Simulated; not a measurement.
# Tl8Ca4Mg7Na, PBE: a self-consistent calculation at fixed positions

Program: an electronic-structure code (development build), plane waves with its own PAW datasets. The cell is a crystal's, with a point defect. It was generated, and needn't be a real material.

## Input

Lengths are in Å, energies in eV and positions fractional. Keys for the starting density, mixing and convergence are left out.

```yaml
crystal:
  lattice:
    - [6.684945, 3.810493, 0.004369]
    - [-4.570278, 7.817828, 0.163648]
    - [4.419814, 0.072265, 7.578823]
  atoms:
    - { symbol: Tl, position: [0.045051, 0.309731, 0.262266] }
    - { symbol: Tl, position: [0.046944, 0.802102, 0.244045] }
    - { symbol: Tl, position: [0.527547, 0.071341, 0.27364] }
    - { symbol: Tl, position: [0.534207, 0.565306, 0.257835] }
    - { symbol: Tl, position: [0.444549, 0.436863, 0.738338] }
    - { symbol: Tl, position: [0.480352, 0.922822, 0.733167] }
    - { symbol: Tl, position: [0.958393, 0.201402, 0.734576] }
    - { symbol: Tl, position: [0.960139, 0.694102, 0.738531] }
    - { symbol: Ca, position: [0.003798, 0.000722, 0.001547] }
    - { symbol: Ca, position: [0.001187, 0.512445, 0.001914] }
    - { symbol: Ca, position: [0.500567, 0.249643, 0.005312] }
    - { symbol: Ca, position: [0.490682, 0.758981, 0.012939] }
    - { symbol: Mg, position: [0.367015, 0.160426, 0.6233] }
    - { symbol: Mg, position: [0.35728, 0.654625, 0.634289] }
    - { symbol: Mg, position: [0.849121, 0.400031, 0.629127] }
    - { symbol: Na, position: [0.850052, 0.917897, 0.633961] }
    - { symbol: Mg, position: [0.150182, 0.095598, 0.374701] }
    - { symbol: Mg, position: [0.152747, 0.580576, 0.36296] }
    - { symbol: Mg, position: [0.645582, 0.34121, 0.368178] }
    - { symbol: Mg, position: [0.64552, 0.839336, 0.361364] }
kpoints:
  mp_grid: { grid: [3, 2, 3], shift: [0.5, 0.5, 0.0] }
magnetization:
  spin_polarized: false
scf:
  occupations: { method: methfessel_paxton, width: 0.0195 }
  lower_state_search: "off"
hamiltonian:
  pseudopotentials: { kind: paw }
  xc: pbe
basis:
  ecutwfc: 420
```

## Result

- Free energy: -113771.1811 eV per cell, -5688.5591 eV per atom (its zero depends on the PAW datasets)
- Energy extrapolated to zero smearing: -113771.1809 eV per cell
- Valence electrons: 223
- k-points at the start of the run: 9
- Spin: not polarised

Electrons near each atom are the smooth valence density's integral over a sphere (radii in Å: Tl 1.40, Ca 1.40, Mg 1.40, Na 1.40). The spheres may overlap, only waves up to 11 Å⁻¹ are summed, and the values aren't ionic charges.

| Atom | Electrons |
|---|---|
| Tl 1 | 11.50 |
| Tl 2 | 11.46 |
| Tl 3 | 11.54 |
| Tl 4 | 11.50 |
| Tl 5 | 11.51 |
| Tl 6 | 11.46 |
| Tl 7 | 11.48 |
| Tl 8 | 11.42 |
| Ca 9 | 8.37 |
| Ca 10 | 8.41 |
| Ca 11 | 8.39 |
| Ca 12 | 8.41 |
| Mg 13 | 9.07 |
| Mg 14 | 9.10 |
| Mg 15 | 9.09 |
| Na 16 | 8.57 |
| Mg 17 | 9.10 |
| Mg 18 | 9.09 |
| Mg 19 | 9.06 |
| Mg 20 | 9.06 |

Long-wave Fourier components of the smooth valence density, as its integral over the cell times exp(-iG·r), in electrons:

| h k l | d, Å | Re | Im |
|---|---|---|---|
| 0 1 0 | 8.763 | -2.20 | -1.00 |
| 0 0 1 | 7.614 | -21.2 | -2.39 |
| 1 0 1 | 6.871 | 0.34 | 0.24 |
| 1 0 0 | 6.863 | -2.69 | -2.57 |
| 0 1 -1 | 6.638 | -0.15 | 4.76 |
| 1 -1 1 | 5.763 | -2.91 | -2.69 |
| 1 1 0 | 5.701 | -1.16 | 1.48 |
| 1 -1 0 | 5.148 | -2.04 | 2.96 |
| 0 1 1 | 5.140 | 0.07 | 4.51 |
| 1 1 1 | 5.110 | 0.70 | 2.81 |
| 0 2 0 | 4.381 | -4.88 | 0.01 |
| 0 2 -1 | 4.296 | 3.18 | 1.53 |
| 1 0 2 | 4.240 | 0.65 | -0.70 |
| 1 0 -1 | 4.234 | 5.33 | -1.14 |

This state isn't known to be the ground state.
